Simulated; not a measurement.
# Ge6Fe3, r2SCAN: a self-consistent calculation at fixed positions

Program: an electronic-structure code (development build), plane waves with its own PAW datasets. The cell is a known structure type with other elements put in, at an estimated volume. It was generated, and needn't be a real material.

## Input

Lengths are in Å, energies in eV and positions fractional. Keys for the starting density, mixing and convergence are left out.

```yaml
crystal:
  lattice:
    - [4.5996936, 0.0, 0.0]
    - [-2.2998473, 3.98345359, 0.0]
    - [0.0, 0.0, 6.41217023]
  atoms:
    - { symbol: Ge, position: [0.1626, 0.3252, 0.0] }
    - { symbol: Ge, position: [0.8374, 0.1626, 0.66667] }
    - { symbol: Ge, position: [0.6748, 0.8374, 0.33333] }
    - { symbol: Ge, position: [0.8374, 0.6748, 0.0] }
    - { symbol: Ge, position: [0.1626, 0.8374, 0.66667] }
    - { symbol: Ge, position: [0.3252, 0.1626, 0.33333] }
    - { symbol: Fe, position: [0.5, 0.0, 0.0] }
    - { symbol: Fe, position: [0.5, 0.5, 0.66667] }
    - { symbol: Fe, position: [0.0, 0.5, 0.33333] }
kpoints:
  mp_grid: { grid: [5, 5, 3], shift: [0.0, 0.0, 0.0] }
magnetization:
  spin_polarized: false
scf:
  occupations: { method: fermi_dirac }
  lower_state_search: "off"
hamiltonian:
  pseudopotentials: { kind: paw }
  xc: r2scan
basis:
  ecutwfc: 500
```

## Result

- Free energy: -39269.9101 eV per cell, -4363.3233 eV per atom (its zero depends on the PAW datasets)
- Energy extrapolated to zero smearing: -39269.7663 eV per cell
- Valence electrons: 132
- k-points at the start of the run: 10
- Spin: not polarised

Electrons near each atom are the smooth valence density's integral over a sphere (radii in Å: Ge 1.40, Fe 1.40). The spheres may overlap, only waves up to 11 Å⁻¹ are summed, and the values aren't ionic charges.

| Atom | Electrons |
|---|---|
| Ge 1 | 13.35 |
| Ge 2 | 13.35 |
| Ge 3 | 13.35 |
| Ge 4 | 13.35 |
| Ge 5 | 13.35 |
| Ge 6 | 13.35 |
| Fe 7 | 16.00 |
| Fe 8 | 16.00 |
| Fe 9 | 16.00 |

Long-wave Fourier components of the smooth valence density, as its integral over the cell times exp(-iG·r), in electrons:

| h k l | d, Å | Re | Im |
|---|---|---|---|
| 0 1 0 | 3.983 | -0.07 | 0.00 |
| 1 0 0 | 3.983 | -0.07 | 0.00 |
| 1 -1 0 | 3.983 | -0.07 | 0.00 |
| 0 1 1 | 3.384 | 4.43 | 0.00 |
| 0 1 -1 | 3.384 | 4.43 | 0.00 |
| 1 -1 1 | 3.384 | -2.21 | 3.83 |
| 1 -1 -1 | 3.384 | -2.21 | -3.83 |
| 1 0 1 | 3.384 | -2.21 | -3.83 |
| 1 0 -1 | 3.384 | -2.21 | 3.83 |
| 0 1 2 | 2.498 | 3.56 | 0.00 |
| 0 1 -2 | 2.498 | 3.56 | 0.00 |
| 1 -1 2 | 2.498 | -1.78 | -3.09 |
| 1 -1 -2 | 2.498 | -1.78 | 3.09 |
| 1 0 2 | 2.498 | -1.78 | 3.09 |

This state isn't known to be the ground state.
